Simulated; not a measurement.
# Ba2Mn2O8, PBE: a self-consistent calculation at fixed positions

Program: an electronic-structure code (development build), plane waves with its own PAW datasets. The cell is a crystal's, with a point defect. It was generated, and needn't be a real material.

## Input

Lengths are in Å, energies in eV and positions fractional. Keys for the starting density, mixing and convergence are left out.

```yaml
crystal:
  lattice:
    - [5.766728, 0.040703, 0.107602]
    - [-2.848115, 4.860752, -0.01015]
    - [-2.736932, 1.669776, 7.15192]
  atoms:
    - { symbol: Ba, position: [0.999991, 0.000955, 0.997166] }
    - { symbol: Mn, position: [0.402145, 0.593768, 0.224606] }
    - { symbol: Mn, position: [0.591497, 0.408794, 0.779726] }
    - { symbol: Ba, position: [0.205499, 0.793918, 0.623239] }
    - { symbol: O, position: [0.727734, 0.758397, 0.697826] }
    - { symbol: O, position: [0.240213, 0.270269, 0.694977] }
    - { symbol: O, position: [0.732156, 0.280112, 0.69605] }
    - { symbol: O, position: [0.757829, 0.724522, 0.306133] }
    - { symbol: O, position: [0.271211, 0.235238, 0.300877] }
    - { symbol: O, position: [0.272758, 0.729513, 0.303885] }
    - { symbol: O, position: [0.324375, 0.665022, 0.991195] }
    - { symbol: O, position: [0.666702, 0.328399, 0.010521] }
kpoints:
  mp_grid: { grid: [4, 4, 3], shift: [0.0, 0.5, 0.0] }
magnetization:
  spin_polarized: false
scf:
  occupations: { method: fermi_dirac }
  lower_state_search: "off"
hamiltonian:
  pseudopotentials: { kind: paw }
  xc: pbe
total_charge: 1
basis:
  ecutwfc: 420
```

## Result

- Free energy: -24246.4844 eV per cell, -2020.5404 eV per atom (its zero depends on the PAW datasets)
- Energy extrapolated to zero smearing: -24246.3589 eV per cell
- Valence electrons: 97
- k-points at the start of the run: 24
- Spin: not polarised

Electrons near each atom are the smooth valence density's integral over a sphere (radii in Å: Ba 1.40, Mn 1.40, O 0.95). The spheres may overlap, only waves up to 11 Å⁻¹ are summed, and the values aren't ionic charges.

| Atom | Electrons |
|---|---|
| Ba 1 | 7.31 |
| Mn 2 | 17.00 |
| Mn 3 | 17.20 |
| Ba 4 | 7.31 |
| O 5 | 5.60 |
| O 6 | 5.56 |
| O 7 | 5.57 |
| O 8 | 5.49 |
| O 9 | 5.54 |
| O 10 | 5.58 |
| O 11 | 5.61 |
| O 12 | 5.55 |

Long-wave Fourier components of the smooth valence density, as its integral over the cell times exp(-iG·r), in electrons:

| h k l | d, Å | Re | Im |
|---|---|---|---|
| 0 0 1 | 7.187 | 6.93 | 5.48 |
| 1 0 0 | 4.909 | -20.1 | -6.50 |
| 1 -1 -1 | 4.785 | -20.8 | 4.96 |
| 0 1 0 | 4.742 | -20.7 | 5.83 |
| 1 -1 0 | 4.525 | 15.2 | -3.24 |
| 0 1 1 | 4.475 | 15.2 | -3.50 |
| 1 0 -1 | 4.461 | 15.6 | 2.60 |
| 1 0 1 | 3.740 | -21.4 | 4.12 |
| 1 -1 -2 | 3.598 | -20.7 | -4.51 |
| 0 0 2 | 3.593 | -29.6 | -3.90 |
| 0 1 -1 | 3.587 | -20.9 | -3.97 |
| 1 -1 1 | 3.284 | 19.2 | -0.24 |
| 0 1 2 | 3.260 | 18.5 | -1.35 |
| 1 0 -2 | 3.199 | 18.9 | 1.71 |

This state isn't known to be the ground state.
